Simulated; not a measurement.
# SbYF6, a composed functional: a self-consistent calculation at fixed positions

Program: an electronic-structure code (development build), plane waves with its own PAW datasets. The cell is a known structure type with other elements put in, at an estimated volume. It was generated, and needn't be a real material.

## Input

Lengths are in Å, energies in eV and positions fractional. Keys for the starting density, mixing and convergence are left out.

```yaml
crystal:
  lattice:
    - [0.0, 4.157711, 4.157711]
    - [4.157711, 0.0, 4.157711]
    - [4.157711, 4.157711, 0.0]
  atoms:
    - { symbol: Sb, position: [0.0, 0.0, 0.0] }
    - { symbol: "Y", position: [0.5, 0.5, 0.5] }
    - { symbol: F, position: [0.774, 0.226, 0.226] }
    - { symbol: F, position: [0.226, 0.774, 0.226] }
    - { symbol: F, position: [0.226, 0.774, 0.774] }
    - { symbol: F, position: [0.774, 0.226, 0.774] }
    - { symbol: F, position: [0.226, 0.226, 0.774] }
    - { symbol: F, position: [0.774, 0.774, 0.226] }
kpoints:
  mp_grid: { grid: [2, 2, 2], shift: [0, 0, 0] }
magnetization:
  spin_polarized: false
scf:
  occupations: { method: methfessel_paxton, width: 0.0896 }
hamiltonian:
  pseudopotentials: { kind: paw }
  xc: { preset: r2scan0, exx: 0.312 }
basis:
  ecutwfc: 500
```

## Result

The hybrid ran on the mesh above. Its free energy and density were then corrected to a 4×4×4 mesh, by adding the change that an r2SCAN run showed between the two meshes.

- Free energy: -15217.2655 eV per cell, -1902.1582 eV per atom (its zero depends on the PAW datasets)
- Valence electrons: 68
- k-points at the start of the run: 3
- Spin: not polarised

Electrons near each atom are the smooth valence density's integral over a sphere (radii in Å: Sb 1.40, Y 1.40, F 0.96). The spheres may overlap, only waves up to 11 Å⁻¹ are summed, and the values aren't ionic charges.

| Atom | Electrons |
|---|---|
| Sb 1 | 14.68 |
| Y 2 | 8.67 |
| F 3 | 6.88 |
| F 4 | 6.88 |
| F 5 | 6.88 |
| F 6 | 6.88 |
| F 7 | 6.88 |
| F 8 | 6.88 |

Long-wave Fourier components of the smooth valence density, as its integral over the cell times exp(-iG·r), in electrons:

| h k l | d, Å | Re | Im |
|---|---|---|---|
| 0 0 1 | 4.801 | 9.82 | 0.00 |
| 0 1 0 | 4.801 | 9.82 | 0.00 |
| 1 0 0 | 4.801 | 9.82 | 0.00 |
| 1 1 1 | 4.801 | 9.82 | 0.00 |
| 0 1 1 | 4.158 | 30.7 | 0.00 |
| 1 0 1 | 4.158 | 30.7 | 0.00 |
| 1 1 0 | 4.158 | 30.7 | 0.00 |
| 0 1 -1 | 2.940 | 3.73 | 0.00 |
| 1 0 -1 | 2.940 | 3.73 | 0.00 |
| 1 1 2 | 2.940 | 3.73 | 0.00 |
| 1 2 1 | 2.940 | 3.73 | 0.00 |
| 1 -1 0 | 2.940 | 3.73 | 0.00 |
| 2 1 1 | 2.940 | 3.73 | 0.00 |
| 0 1 2 | 2.507 | 2.00 | 0.00 |

This state isn't known to be the ground state.
